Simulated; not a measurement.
# MgPd, r2SCAN: a self-consistent calculation at fixed positions

Program: an electronic-structure code (development build), plane waves with its own PAW datasets. The system is an isolated atom, molecule or cluster in a periodic box.

## Input

Lengths are in Å, energies in eV and positions fractional. Keys for the starting density, mixing and convergence are left out.

```yaml
crystal:
  lattice:
    - [11.393578, 0.0, 0.0]
    - [0.0, 10.727687, 0.0]
    - [0.0, 0.0, 13.43897]
  atoms:
    - { symbol: Mg, position: [0.799318, 0.533312, 0.01273] }
    - { symbol: Pd, position: [0.72238, 0.460345, 0.224523] }
kpoints:
  mp_grid: { grid: [1, 1, 1], shift: [0.0, 0.0, 0.0] }
magnetization:
  spin_polarized: false
scf:
  occupations: { method: fermi_dirac }
  lower_state_search: "off"
hamiltonian:
  pseudopotentials: { kind: paw }
  xc: r2scan
basis:
  ecutwfc: 500
```

## Result

- Free energy: -8907.3186 eV per cell, -4453.6593 eV per atom (its zero depends on the PAW datasets)
- Energy extrapolated to zero smearing: -8907.3112 eV per cell
- Valence electrons: 28
- k-points at the start of the run: 1
- Spin: not polarised

Electrons near each atom are the smooth valence density's integral over a sphere (radii in Å: Mg 1.40, Pd 1.40). The spheres may overlap, only waves up to 11 Å⁻¹ are summed, and the values aren't ionic charges.

| Atom | Electrons |
|---|---|
| Mg 1 | 8.64 |
| Pd 2 | 17.03 |

Long-wave Fourier components of the smooth valence density, as its integral over the cell times exp(-iG·r), in electrons:

| h k l | d, Å | Re | Im |
|---|---|---|---|
| 0 0 1 | 13.439 | 12.5 | -18.3 |
| 1 0 0 | 11.394 | -0.11 | 26.3 |
| 0 1 0 | 10.728 | -26.2 | -2.32 |
| 1 0 1 | 8.691 | 19.7 | 14.2 |
| 1 0 -1 | 8.691 | -15.0 | 8.92 |
| 0 1 1 | 8.384 | -15.7 | 18.3 |
| 0 1 -1 | 8.384 | -7.75 | -15.8 |
| 1 1 0 | 7.810 | 2.36 | -23.4 |
| 1 -1 0 | 7.810 | -2.20 | -26.0 |
| 1 1 1 | 6.753 | -18.8 | -16.5 |
| 1 1 -1 | 6.753 | 12.2 | -3.95 |
| 1 -1 1 | 6.753 | -18.1 | -10.3 |
| 1 -1 -1 | 6.753 | 15.9 | -12.9 |
| 0 0 2 | 6.720 | -6.79 | -6.82 |

This state isn't known to be the ground state.
